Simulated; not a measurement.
# PrS, HSE06: a self-consistent calculation at fixed positions

Program: an electronic-structure code (development build), plane waves with its own PAW datasets. The cell is a known structure type with other elements put in, at an estimated volume. It was generated, and needn't be a real material.

## Input

Lengths are in Å, energies in eV and positions fractional. Keys for the starting density, mixing and convergence are left out.

```yaml
crystal:
  lattice:
    - [0.0, 2.823956, 2.823956]
    - [2.823956, 0.0, 2.823956]
    - [2.823956, 2.823956, 0.0]
  atoms:
    - { symbol: Pr, position: [0.0, 0.0, 0.0], spin: 2.0 }
    - { symbol: S, position: [0.5, 0.5, 0.5], spin: 0.0 }
kpoints:
  mp_grid: { grid: [6, 6, 6], shift: [0, 0, 0] }
magnetization:
  spin_polarized: true
scf:
  occupations: { method: gaussian, width: 0.0314 }
hamiltonian:
  pseudopotentials: { kind: paw }
  xc: hse06
basis:
  ecutwfc: 420
```

## Result

- Free energy: -7844.8012 eV per cell, -3922.4006 eV per atom (its zero depends on the PAW datasets)
- Energy extrapolated to zero smearing: -7844.8012 eV per cell
- Valence electrons: 19
- k-points at the start of the run: 16
- Spin: collinear
- Total spin moment of the cell: about 2.1 μB

Electrons near each atom are the smooth valence density's integral over a sphere (radii in Å: Pr 1.40, S 1.32). The spheres may overlap, only waves up to 11 Å⁻¹ are summed, and the values aren't ionic charges. The spin moments are the program's own, from other spheres that don't overlap.

| Atom | Electrons | Spin moment, μB |
|---|---|---|
| Pr 1 | 10.46 | 2.00 |
| S 2 | 5.55 | -0.02 |

Long-wave Fourier components of the smooth valence density, as its integral over the cell times exp(-iG·r), in electrons:

| h k l | d, Å | Re | Im |
|---|---|---|---|
| 0 0 1 | 3.261 | 3.19 | 0.00 |
| 0 1 0 | 3.261 | 3.19 | 0.00 |
| 1 0 0 | 3.261 | 3.19 | 0.00 |
| 1 1 1 | 3.261 | 3.19 | 0.00 |
| 0 1 1 | 2.824 | 7.48 | 0.00 |
| 1 0 1 | 2.824 | 7.48 | 0.00 |
| 1 1 0 | 2.824 | 7.48 | 0.00 |
| 0 1 -1 | 1.997 | 3.24 | 0.00 |
| 1 0 -1 | 1.997 | 3.16 | 0.00 |
| 1 1 2 | 1.997 | 3.16 | 0.00 |
| 1 2 1 | 1.997 | 3.16 | 0.00 |
| 1 -1 0 | 1.997 | 3.16 | 0.00 |
| 2 1 1 | 1.997 | 3.21 | 0.00 |
| 0 1 2 | 1.703 | 1.07 | 0.00 |

This state isn't known to be the ground state. A hybrid can settle in a wrong state on a partly filled d or f shell, so these values are doubtful.
